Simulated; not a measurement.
# MnCl2, LDA: a self-consistent calculation at fixed positions

Program: an electronic-structure code (development build), plane waves with its own PAW datasets. The cell is a known structure type with other elements put in, at an estimated volume. It was generated, and needn't be a real material.

## Input

Lengths are in Å, energies in eV and positions fractional. Keys for the starting density, mixing and convergence are left out.

```yaml
crystal:
  lattice:
    - [3.638017, 0.0, 0.0]
    - [-1.819009, 3.150616, 0.0]
    - [0.0, -2.100407, 5.90214]
  atoms:
    - { symbol: Mn, position: [0.0, 0.0, 0.0] }
    - { symbol: Cl, position: [0.58763, 0.17527, 0.7629] }
    - { symbol: Cl, position: [0.41237, 0.82473, 0.2371] }
kpoints:
  mp_grid: { grid: [6, 6, 3], shift: [0.0, 0.5, 0.5] }
magnetization:
  spin_polarized: false
scf:
  occupations: { method: fermi_dirac }
  lower_state_search: "off"
hamiltonian:
  pseudopotentials: { kind: paw }
  xc: lda
basis:
  ecutwfc: 420
```

## Result

- Free energy: -5929.6889 eV per cell, -1976.5630 eV per atom (its zero depends on the PAW datasets)
- Energy extrapolated to zero smearing: -5929.5730 eV per cell
- Valence electrons: 29
- k-points at the start of the run: 33
- Spin: not polarised

Electrons near each atom are the smooth valence density's integral over a sphere (radii in Å: Mn 1.40, Cl 1.28). The spheres may overlap, only waves up to 11 Å⁻¹ are summed, and the values aren't ionic charges.

| Atom | Electrons |
|---|---|
| Mn 1 | 14.13 |
| Cl 2 | 6.13 |
| Cl 3 | 6.13 |

Long-wave Fourier components of the smooth valence density, as its integral over the cell times exp(-iG·r), in electrons:

| h k l | d, Å | Re | Im |
|---|---|---|---|
| 0 0 1 | 5.902 | 14.3 | 0.00 |
| 1 0 0 | 3.102 | 4.42 | 0.00 |
| 1 -1 0 | 3.102 | 4.42 | 0.00 |
| 0 1 -1 | 3.102 | 4.42 | 0.00 |
| 1 0 -1 | 2.968 | 13.3 | 0.00 |
| 0 1 0 | 2.968 | 13.3 | 0.00 |
| 1 -1 1 | 2.968 | 13.3 | 0.00 |
| 0 0 2 | 2.951 | 3.65 | 0.00 |
| 1 0 1 | 2.567 | 6.17 | 0.00 |
| 1 -1 -1 | 2.567 | 6.17 | 0.00 |
| 0 1 -2 | 2.567 | 6.17 | 0.00 |
| 0 1 1 | 2.354 | 12.8 | 0.00 |
| 1 0 -2 | 2.354 | 12.8 | 0.00 |
| 1 -1 2 | 2.354 | 12.8 | 0.00 |

This state isn't known to be the ground state.
